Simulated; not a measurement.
# Fe2Se2, r2SCAN: a self-consistent calculation at fixed positions

Program: an electronic-structure code (development build), plane waves with its own PAW datasets. The cell is a known structure type with other elements put in, at an estimated volume. It was generated, and needn't be a real material.

## Input

Lengths are in Å, energies in eV and positions fractional. Keys for the starting density, mixing and convergence are left out.

```yaml
crystal:
  lattice:
    - [5.43258828, 2.71629414, 2.71629414]
    - [2.71629414, 5.43258828, 2.71629414]
    - [2.71629414, 2.71629414, 5.43258828]
  atoms:
    - { symbol: Fe, position: [0.0, 0.0, 0.0], spin: 4.0 }
    - { symbol: Fe, position: [0.5, 0.5, 0.5], spin: 4.0 }
    - { symbol: Se, position: [0.25, 0.25, 0.25] }
    - { symbol: Se, position: [0.75, 0.75, 0.75] }
kpoints:
  mp_grid: { grid: [6, 6, 6], shift: [0.5, 0.5, 0.5] }
magnetization:
  spin_polarized: true
scf:
  occupations: { method: fermi_dirac, width: 0.0913 }
hamiltonian:
  pseudopotentials: { kind: paw }
  xc: r2scan
basis:
  ecutwfc: 500
```

## Result

- Free energy: -19928.6738 eV per cell, -4982.1685 eV per atom (its zero depends on the PAW datasets)
- Energy extrapolated to zero smearing: -19928.6653 eV per cell
- Valence electrons: 64
- k-points at the start of the run: 108 (the crystal's symmetry wasn't imposed)
- Spin: collinear
- Total spin moment of the cell: about 0.0 μB

Electrons near each atom are the smooth valence density's integral over a sphere (radii in Å: Fe 1.40, Se 1.40). The spheres may overlap, only waves up to 11 Å⁻¹ are summed, and the values aren't ionic charges. The spin moments are the program's own, from other spheres that don't overlap.

| Atom | Electrons | Spin moment, μB |
|---|---|---|
| Fe 1 | 14.98 | -3.44 |
| Fe 2 | 14.98 | 3.44 |
| Se 3 | 15.13 | 0.00 |
| Se 4 | 15.13 | 0.00 |

Long-wave Fourier components of the smooth valence density, as the integral over the cell of the density times exp(-iG·r), in electrons:

| h k l | d, Å | Re | Im |
|---|---|---|---|
| 0 0 1 | 3.276 | -0.07 | 0.00 |
| 1 0 0 | 3.276 | 0.07 | 0.00 |
| 1 0 1 | 3.136 | 0.77 | 0.00 |
| 1 1 0 | 3.136 | 0.69 | 0.00 |
| 2 2 2 | 3.136 | 0.66 | 0.00 |
| 0 1 1 | 3.136 | 0.69 | 0.00 |
| 1 2 1 | 2.716 | 41.7 | 0.00 |
| 2 1 1 | 2.716 | 41.7 | 0.00 |
| 1 1 2 | 2.716 | 41.7 | 0.00 |
| 2 2 1 | 2.493 | -0.10 | 0.00 |
| 1 2 2 | 2.493 | 0.10 | 0.00 |
| 3 2 2 | 2.091 | 0.06 | 0.00 |
| 2 2 3 | 2.091 | -0.07 | 0.00 |
| 3 3 2 | 1.921 | 31.0 | 0.00 |

This state isn't known to be the ground state.
